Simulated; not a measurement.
# O2Sm2Se, a composed functional: a self-consistent calculation at fixed positions

Program: an electronic-structure code (development build), plane waves with its own PAW datasets. The cell is a known structure type with other elements put in, at an estimated volume. It was generated, and needn't be a real material.

## Input

Lengths are in Å, energies in eV and positions fractional. Keys for the starting density, mixing and convergence are left out.

```yaml
crystal:
  lattice:
    - [3.853954, 0.0, 0.0]
    - [-1.926977, 3.337623, 0.0]
    - [0.0, 0.0, 6.849449]
  atoms:
    - { symbol: O, position: [0.3333, 0.6667, 0.62] }
    - { symbol: O, position: [0.6667, 0.3333, 0.38] }
    - { symbol: Sm, position: [0.3333, 0.6667, 0.29], spin: 5.0 }
    - { symbol: Sm, position: [0.6667, 0.3333, 0.71], spin: -5.0 }
    - { symbol: Se, position: [0.0, 0.0, 0.0] }
kpoints:
  mp_grid: { grid: [5, 5, 3], shift: [0, 0, 0] }
magnetization:
  spin_polarized: true
scf:
  occupations: { method: fermi_dirac }
hamiltonian:
  pseudopotentials: { kind: paw }
  xc:
    exchange: pbe
    correlation: pbe
    exx: { coeff: 0.234, omega: 0.287 }
basis:
  ecutwfc: 420
```

## Result

- Free energy: -23107.3234 eV per cell, -4621.4647 eV per atom (its zero depends on the PAW datasets)
- Energy extrapolated to zero smearing: -23107.3234 eV per cell
- Valence electrons: 60
- k-points at the start of the run: 24
- Spin: collinear
- Total spin moment of the cell: about 0.0 μB

Electrons near each atom are the smooth valence density's integral over a sphere (radii in Å: O 0.95, Sm 1.40, Se 1.40). The spheres may overlap, only waves up to 11 Å⁻¹ are summed, and the values aren't ionic charges. The spin moments are the program's own, from other spheres that don't overlap.

| Atom | Electrons | Spin moment, μB |
|---|---|---|
| O 1 | 5.77 | 0.02 |
| O 2 | 5.77 | -0.02 |
| Sm 3 | 13.72 | 4.87 |
| Sm 4 | 13.72 | -4.87 |
| Se 5 | 15.26 | 0.00 |

Long-wave Fourier components of the smooth valence density, as its integral over the cell times exp(-iG·r), in electrons:

| h k l | d, Å | Re | Im |
|---|---|---|---|
| 0 0 1 | 6.849 | -0.39 | 0.00 |
| 0 0 2 | 3.425 | -4.42 | 0.00 |
| 0 1 0 | 3.338 | -2.74 | 0.00 |
| 1 0 0 | 3.338 | -2.74 | 0.00 |
| 1 -1 0 | 3.338 | -2.74 | 0.00 |
| 0 1 1 | 3.000 | 25.5 | 0.00 |
| 0 1 -1 | 3.000 | 7.53 | 0.00 |
| 1 0 1 | 3.000 | 7.53 | 0.00 |
| 1 0 -1 | 3.000 | 25.5 | 0.00 |
| 1 -1 1 | 3.000 | 25.5 | 0.00 |
| 1 -1 -1 | 3.000 | 7.54 | 0.00 |
| 0 1 2 | 2.390 | 15.8 | 0.00 |
| 0 1 -2 | 2.390 | 13.8 | 0.00 |
| 1 0 2 | 2.390 | 13.8 | 0.00 |

This state isn't known to be the ground state. An open f shell has many self-consistent states, and a run often ends in a higher one.
